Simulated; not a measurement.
# NdB6, PBE: a self-consistent calculation at fixed positions

Program: an electronic-structure code (development build), plane waves with its own PAW datasets. The cell is strained, with displaced atoms. It was generated, and needn't be a real material.

## Input

Lengths are in Å, energies in eV and positions fractional. Keys for the starting density, mixing and convergence are left out.

```yaml
crystal:
  lattice:
    - [4.142055, 0.073556, -0.048641]
    - [0.073556, 4.107636, -0.043694]
    - [-0.048641, -0.043694, 4.225099]
  atoms:
    - { symbol: Nd, position: [0.993633, 0.994515, 0.019506] }
    - { symbol: B, position: [0.202203, 0.515015, 0.505668] }
    - { symbol: B, position: [0.484626, 0.200214, 0.498832] }
    - { symbol: B, position: [0.787927, 0.539914, 0.518032] }
    - { symbol: B, position: [0.49117, 0.809812, 0.48911] }
    - { symbol: B, position: [0.493302, 0.482899, 0.213203] }
    - { symbol: B, position: [0.478902, 0.504545, 0.790405] }
kpoints:
  mp_grid: { grid: [4, 5, 4], shift: [0.5, 0.0, 0.0] }
magnetization:
  spin_polarized: false
scf:
  occupations: { method: fermi_dirac }
  lower_state_search: "off"
hamiltonian:
  pseudopotentials: { kind: paw }
  xc: pbe
basis:
  ecutwfc: 420
```

## Result

- Free energy: -8267.9621 eV per cell, -1181.1374 eV per atom (its zero depends on the PAW datasets)
- Energy extrapolated to zero smearing: -8267.6704 eV per cell
- Valence electrons: 32
- k-points at the start of the run: 40
- Spin: not polarised

Electrons near each atom are the smooth valence density's integral over a sphere (radii in Å: Nd 1.40, B 1.15). The spheres may overlap, only waves up to 11 Å⁻¹ are summed, and the values aren't ionic charges.

| Atom | Electrons |
|---|---|
| Nd 1 | 11.47 |
| B 2 | 3.69 |
| B 3 | 3.64 |
| B 4 | 3.53 |
| B 5 | 3.74 |
| B 6 | 3.51 |
| B 7 | 3.54 |

Long-wave Fourier components of the smooth valence density, as the integral over the cell of the density times exp(-iG·r), in electrons:

| h k l | d, Å | Re | Im |
|---|---|---|---|
| 0 0 1 | 4.224 | 1.80 | -0.99 |
| 1 0 0 | 4.139 | 1.97 | -0.28 |
| 0 1 0 | 4.105 | 2.31 | 0.82 |
| 1 0 -1 | 2.990 | 7.83 | 1.03 |
| 0 1 -1 | 2.974 | 7.66 | 0.79 |
| 1 1 0 | 2.968 | 7.24 | 0.97 |
| 1 0 1 | 2.923 | 7.66 | -0.20 |
| 0 1 1 | 2.914 | 7.18 | -1.30 |
| 1 -1 0 | 2.865 | 7.39 | -0.04 |
| 1 1 -1 | 2.464 | 6.76 | 0.98 |
| 1 1 1 | 2.393 | 6.53 | -0.27 |
| 1 -1 -1 | 2.372 | 6.02 | 0.71 |
| 1 -1 1 | 2.369 | 5.83 | -0.40 |
| 0 0 2 | 2.112 | 5.01 | -0.95 |

This state isn't known to be the ground state. Spin polarisation was switched off, and a magnetic state may lie much lower.
